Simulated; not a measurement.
# Tl2Zn4, PBE: a self-consistent calculation at fixed positions

Program: an electronic-structure code (development build), plane waves with its own PAW datasets. The cell is a known structure type with other elements put in, then strained and with its atoms displaced. It was generated, and needn't be a real material.

## Input

Lengths are in Å, energies in eV and positions fractional. Keys for the starting density, mixing and convergence are left out.

```yaml
crystal:
  lattice:
    - [2.349284, 4.13252, -0.154149]
    - [-2.165396, 4.026352, -0.134671]
    - [-0.024298, -0.208013, 5.49834]
  atoms:
    - { symbol: Tl, position: [0.332907, 0.345998, 0.248296] }
    - { symbol: Tl, position: [0.660118, 0.68386, 0.774918] }
    - { symbol: Zn, position: [0.335526, 0.3848, 0.773076] }
    - { symbol: Zn, position: [0.668598, 0.647023, 0.285095] }
    - { symbol: Zn, position: [0.029217, 0.985773, 0.016002] }
    - { symbol: Zn, position: [0.988411, 0.961909, 0.517052] }
kpoints:
  mp_grid: { grid: [5, 5, 4], shift: [0.5, 0.0, 0.0] }
magnetization:
  spin_polarized: false
scf:
  occupations: { method: fermi_dirac, width: 0.0617 }
  lower_state_search: "off"
hamiltonian:
  pseudopotentials: { kind: paw }
  xc: pbe
basis:
  ecutwfc: 420
```

## Result

- Free energy: -36161.5693 eV per cell, -6026.9282 eV per atom (its zero depends on the PAW datasets)
- Energy extrapolated to zero smearing: -36161.5580 eV per cell
- Valence electrons: 74
- k-points at the start of the run: 51
- Spin: not polarised

Electrons near each atom are the smooth valence density's integral over a sphere (radii in Å: Tl 1.40, Zn 1.40). The spheres may overlap, only waves up to 11 Å⁻¹ are summed, and the values aren't ionic charges.

| Atom | Electrons |
|---|---|
| Tl 1 | 11.55 |
| Tl 2 | 11.53 |
| Zn 3 | 11.48 |
| Zn 4 | 11.39 |
| Zn 5 | 11.26 |
| Zn 6 | 11.24 |

Long-wave Fourier components of the smooth valence density, as its integral over the cell times exp(-iG·r), in electrons:

| h k l | d, Å | Re | Im |
|---|---|---|---|
| 0 0 1 | 5.487 | 0.97 | 0.09 |
| 1 1 0 | 4.068 | 4.30 | 3.34 |
| 1 0 0 | 4.024 | 0.24 | -1.14 |
| 0 1 0 | 3.871 | -2.57 | 5.18 |
| 1 1 -1 | 3.388 | 3.94 | -2.41 |
| 1 0 -1 | 3.311 | -2.39 | -3.70 |
| 0 1 -1 | 3.208 | 0.32 | -2.59 |
| 1 0 1 | 3.182 | 1.59 | -4.46 |
| 1 1 1 | 3.160 | -3.73 | -0.40 |
| 0 1 1 | 3.120 | -0.33 | -2.71 |
| 0 0 2 | 2.744 | -11.4 | 4.20 |
| 2 1 0 | 2.373 | 37.9 | -1.55 |
| 1 1 -2 | 2.356 | 19.9 | 5.46 |
| 1 0 -2 | 2.312 | 27.7 | 5.96 |

This state isn't known to be the ground state.
